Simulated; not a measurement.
# YCo3B2, a composed functional: a self-consistent calculation at fixed positions

Program: an electronic-structure code (development build), plane waves with its own PAW datasets. The cell is a known structure type with other elements put in, then strained and with its atoms displaced. It was generated, and needn't be a real material.

## Input

Lengths are in Å, energies in eV and positions fractional. Keys for the starting density, mixing and convergence are left out.

```yaml
crystal:
  lattice:
    - [2.496134, 4.310403, 0.003182]
    - [-2.490616, 4.307216, 0.001232]
    - [0.00122, 0.001595, 3.123636]
  atoms:
    - { symbol: "Y", position: [0.975379, 0.013857, 0.034839] }
    - { symbol: Co, position: [0.504951, 0.501816, 0.51044] }
    - { symbol: Co, position: [0.543078, 0.999235, 0.492589] }
    - { symbol: Co, position: [0.021796, 0.526611, 0.475212] }
    - { symbol: B, position: [0.347353, 0.323425, 0.993003] }
    - { symbol: B, position: [0.697594, 0.631522, 0.939533] }
kpoints:
  mp_grid: { grid: [4, 4, 6], shift: [0.5, 0.0, 0.5] }
magnetization:
  spin_polarized: false
scf:
  occupations: { method: fermi_dirac }
  lower_state_search: "off"
hamiltonian:
  pseudopotentials: { kind: paw }
  xc:
    exchange: { pbe: { weight: 1.0, kappa: 0.943, mu: 0.1975 } }
    correlation: pbe
basis:
  ecutwfc: 420
```

## Result

- Free energy: -19506.4678 eV per cell, -3251.0780 eV per atom (its zero depends on the PAW datasets)
- Energy extrapolated to zero smearing: -19506.3990 eV per cell
- Valence electrons: 68
- k-points at the start of the run: 48
- Spin: not polarised

Electrons near each atom are the smooth valence density's integral over a sphere (radii in Å: Y 1.40, Co 1.39, B 1.15). The spheres may overlap, only waves up to 11 Å⁻¹ are summed, and the values aren't ionic charges.

| Atom | Electrons |
|---|---|
| Y 1 | 9.15 |
| Co 2 | 17.38 |
| Co 3 | 17.29 |
| Co 4 | 17.39 |
| B 5 | 2.94 |
| B 6 | 2.99 |

Long-wave Fourier components of the smooth valence density, as its integral over the cell times exp(-iG·r), in electrons:

| h k l | d, Å | Re | Im |
|---|---|---|---|
| 1 0 0 | 4.319 | -8.68 | 3.80 |
| 0 1 0 | 4.314 | -9.28 | 1.67 |
| 1 1 0 | 4.309 | -7.95 | 8.11 |
| 0 0 1 | 3.124 | -30.2 | -2.31 |
| 1 0 1 | 2.532 | 14.1 | -4.29 |
| 1 1 1 | 2.530 | 14.7 | -3.73 |
| 0 1 -1 | 2.530 | 14.2 | -1.90 |
| 0 1 1 | 2.530 | 14.1 | -3.39 |
| 1 0 -1 | 2.530 | 14.7 | 1.89 |
| 1 1 -1 | 2.528 | 12.5 | -7.42 |
| 1 -1 0 | 2.493 | -5.18 | 2.95 |
| 2 1 0 | 2.490 | -5.98 | 0.57 |
| 1 2 0 | 2.488 | -6.25 | -1.35 |
| 2 0 0 | 2.159 | 31.0 | -7.42 |

This state isn't known to be the ground state.
